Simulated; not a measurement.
# Pd2Ca, PBE: a self-consistent calculation at fixed positions

Program: an electronic-structure code (development build), plane waves with its own PAW datasets. The cell matches entry 1542006 of the Crystallography Open Database, at 1.013 times its volume per atom.

## Input

Lengths are in Å, energies in eV and positions fractional. Keys for the starting density, mixing and convergence are left out.

```yaml
crystal:
  lattice:
    - [0.0, 4.164445, 0.0]
    - [4.164445, 0.0, 0.0]
    - [2.082223, 2.082223, -4.84831]
  atoms:
    - { symbol: Pd, position: [0.75, 0.25, 0.5] }
    - { symbol: Pd, position: [0.25, 0.75, 0.5] }
    - { symbol: Ca, position: [0.0, 0.0, 0.0] }
kpoints:
  mp_grid: { grid: [5, 5, 4], shift: [0.5, 0.5, 0.0] }
magnetization:
  spin_polarized: false
scf:
  occupations: { method: gaussian, width: 0.0169 }
  lower_state_search: "off"
hamiltonian:
  pseudopotentials: { kind: paw }
  xc: pbe
basis:
  ecutwfc: 420
```

## Result

- Free energy: -15763.1017 eV per cell, -5254.3672 eV per atom (its zero depends on the PAW datasets)
- Energy extrapolated to zero smearing: -15763.1010 eV per cell
- Valence electrons: 46
- k-points at the start of the run: 33
- Spin: not polarised

Electrons near each atom are the smooth valence density's integral over a sphere (radii in Å: Pd 1.40, Ca 1.40). The spheres may overlap, only waves up to 11 Å⁻¹ are summed, and the values aren't ionic charges.

| Atom | Electrons |
|---|---|
| Pd 1 | 17.05 |
| Pd 2 | 17.05 |
| Ca 3 | 8.34 |

Long-wave Fourier components of the smooth valence density, as its integral over the cell times exp(-iG·r), in electrons:

| h k l | d, Å | Re | Im |
|---|---|---|---|
| 0 0 1 | 4.848 | -22.8 | 0.00 |
| 0 1 0 | 3.826 | 6.61 | 0.00 |
| 1 0 0 | 3.826 | 6.61 | 0.00 |
| 0 1 1 | 3.826 | 6.61 | 0.00 |
| 1 0 1 | 3.826 | 6.61 | 0.00 |
| 1 1 1 | 2.945 | -17.4 | 0.00 |
| 1 -1 0 | 2.945 | -17.4 | 0.00 |
| 0 1 -1 | 2.553 | 4.80 | 0.00 |
| 1 0 -1 | 2.553 | 4.80 | 0.00 |
| 0 1 2 | 2.553 | 4.80 | 0.00 |
| 1 0 2 | 2.553 | 4.80 | 0.00 |
| 1 1 0 | 2.517 | 24.6 | 0.00 |
| 1 1 2 | 2.517 | 24.6 | 0.00 |
| 1 -1 1 | 2.517 | 24.6 | 0.00 |

This state isn't known to be the ground state.
